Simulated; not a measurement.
# O6Ba2SbBi, PBE: a self-consistent calculation at fixed positions

Program: an electronic-structure code (development build), plane waves with its own PAW datasets. The cell is strained, with displaced atoms. It was generated, and needn't be a real material.

## Input

Lengths are in Å, energies in eV and positions fractional. Keys for the starting density, mixing and convergence are left out.

```yaml
crystal:
  lattice:
    - [6.198614, 0.04503, -0.110984]
    - [3.121683, 5.336599, -0.096746]
    - [3.004771, 1.748235, 4.64366]
  atoms:
    - { symbol: O, position: [0.223868, 0.311096, 0.75458] }
    - { symbol: O, position: [0.703998, 0.247503, 0.306565] }
    - { symbol: O, position: [0.318631, 0.711816, 0.228026] }
    - { symbol: O, position: [0.777281, 0.669277, 0.27939] }
    - { symbol: O, position: [0.265937, 0.783241, 0.699101] }
    - { symbol: O, position: [0.720554, 0.266563, 0.748723] }
    - { symbol: Ba, position: [0.276299, 0.271351, 0.265079] }
    - { symbol: Ba, position: [0.760362, 0.736845, 0.746742] }
    - { symbol: Sb, position: [0.523, 0.499844, 0.481531] }
    - { symbol: Bi, position: [0.035223, 0.984081, 0.963014] }
kpoints:
  mp_grid: { grid: [4, 4, 4], shift: [0.0, 0.5, 0.5] }
magnetization:
  spin_polarized: false
scf:
  occupations: { method: fermi_dirac }
  lower_state_search: "off"
hamiltonian:
  pseudopotentials: { kind: paw }
  xc: pbe
basis:
  ecutwfc: 420
```

## Result

- Free energy: -34188.3592 eV per cell, -3418.8359 eV per atom (its zero depends on the PAW datasets)
- Energy extrapolated to zero smearing: -34188.3592 eV per cell
- Valence electrons: 86
- k-points at the start of the run: 32
- Spin: not polarised

Electrons near each atom are the smooth valence density's integral over a sphere (radii in Å: O 0.95, Ba 1.40, Sb 1.40, Bi 1.40). The spheres may overlap, only waves up to 11 Å⁻¹ are summed, and the values aren't ionic charges.

| Atom | Electrons |
|---|---|
| O 1 | 5.64 |
| O 2 | 5.78 |
| O 3 | 5.75 |
| O 4 | 5.75 |
| O 5 | 5.77 |
| O 6 | 5.72 |
| Ba 7 | 7.40 |
| Ba 8 | 7.37 |
| Sb 9 | 14.26 |
| Bi 10 | 12.94 |

Long-wave Fourier components of the smooth valence density, as the integral over the cell of the density times exp(-iG·r), in electrons:

| h k l | d, Å | Re | Im |
|---|---|---|---|
| 1 0 0 | 5.026 | -4.80 | -0.44 |
| 0 1 0 | 5.001 | -7.30 | 0.48 |
| 1 1 1 | 4.955 | -1.08 | 1.08 |
| 0 0 1 | 4.710 | -5.10 | 1.33 |
| 1 1 0 | 4.370 | 20.7 | -2.44 |
| 0 1 1 | 4.212 | 19.5 | 7.47 |
| 1 0 1 | 4.202 | 20.7 | 1.65 |
| 2 1 1 | 3.097 | 14.8 | -2.35 |
| 1 2 1 | 3.090 | 16.1 | 1.82 |
| 1 -1 0 | 3.061 | 13.9 | -5.12 |
| 1 0 -1 | 2.979 | 13.7 | -9.59 |
| 0 1 -1 | 2.965 | 14.4 | -3.82 |
| 1 1 2 | 2.896 | 13.2 | 0.09 |
| 2 2 1 | 2.662 | 1.69 | 1.88 |

This state isn't known to be the ground state.
